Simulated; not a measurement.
# GaV4Se8, PBE: a self-consistent calculation at fixed positions

Program: an electronic-structure code (development build), plane waves with its own PAW datasets. The cell is disordered. It was generated, and needn't be a real material.

## Input

Lengths are in Å, energies in eV and positions fractional. Keys for the starting density, mixing and convergence are left out.

```yaml
crystal:
  lattice:
    - [7.545042, -0.121134, -0.684415]
    - [-0.252695, 5.558469, -1.590074]
    - [0.105756, 4.200552, 5.662203]
  atoms:
    - { symbol: Ga, position: [0.813514, 0.906797, 0.955184] }
    - { symbol: V, position: [0.546007, 0.544782, 0.923481] }
    - { symbol: V, position: [0.916899, 0.319475, 0.088487] }
    - { symbol: V, position: [0.182772, 0.763365, 0.959524] }
    - { symbol: V, position: [0.374539, 0.718564, 0.481044] }
    - { symbol: Se, position: [0.496236, 0.001984, 0.077001] }
    - { symbol: Se, position: [0.220881, 0.292626, 0.863462] }
    - { symbol: Se, position: [0.126511, 0.223238, 0.469989] }
    - { symbol: Se, position: [0.015472, 0.809172, 0.306119] }
    - { symbol: Se, position: [0.828914, 0.945545, 0.56215] }
    - { symbol: Se, position: [0.914786, 0.447442, 0.645026] }
    - { symbol: Se, position: [0.453345, 0.246643, 0.33393] }
    - { symbol: Se, position: [0.689568, 0.610889, 0.313831] }
kpoints:
  mp_grid: { grid: [3, 4, 3], shift: [0.0, 0.0, 0.5] }
magnetization:
  spin_polarized: false
scf:
  occupations: { method: fermi_dirac }
  lower_state_search: "off"
hamiltonian:
  pseudopotentials: { kind: paw }
  xc: pbe
basis:
  ecutwfc: 420
```

## Result

- Free energy: -59175.9824 eV per cell, -4551.9986 eV per atom (its zero depends on the PAW datasets)
- Energy extrapolated to zero smearing: -59175.6362 eV per cell
- Valence electrons: 193
- k-points at the start of the run: 19
- Spin: not polarised

Electrons near each atom are the smooth valence density's integral over a sphere (radii in Å: Ga 1.40, V 1.40, Se 1.40). The spheres may overlap, only waves up to 11 Å⁻¹ are summed, and the values aren't ionic charges.

| Atom | Electrons |
|---|---|
| Ga 1 | 11.92 |
| V 2 | 11.63 |
| V 3 | 11.60 |
| V 4 | 11.58 |
| V 5 | 11.54 |
| Se 6 | 14.91 |
| Se 7 | 14.89 |
| Se 8 | 14.85 |
| Se 9 | 14.98 |
| Se 10 | 14.86 |
| Se 11 | 14.89 |
| Se 12 | 14.86 |
| Se 13 | 14.97 |

Long-wave Fourier components of the smooth valence density, as its integral over the cell times exp(-iG·r), in electrons:

| h k l | d, Å | Re | Im |
|---|---|---|---|
| 1 0 0 | 7.559 | 13.3 | 4.34 |
| 0 0 1 | 6.591 | -1.09 | -17.0 |
| 0 1 0 | 5.419 | 0.17 | 1.89 |
| 0 1 1 | 5.164 | 12.2 | -7.26 |
| 1 0 -1 | 5.120 | -19.7 | -17.1 |
| 1 0 1 | 4.829 | -9.19 | 12.5 |
| 1 -1 0 | 4.428 | 21.1 | 2.67 |
| 1 -1 -1 | 4.382 | 13.5 | 0.41 |
| 1 1 0 | 4.381 | -16.8 | -2.39 |
| 1 1 1 | 4.155 | 2.71 | 2.81 |
| 2 0 0 | 3.780 | 12.5 | 13.6 |
| 0 1 -1 | 3.612 | -2.73 | 10.4 |
| 0 1 2 | 3.391 | 14.8 | -6.39 |
| 2 0 -1 | 3.366 | 6.16 | 13.4 |

This state isn't known to be the ground state.
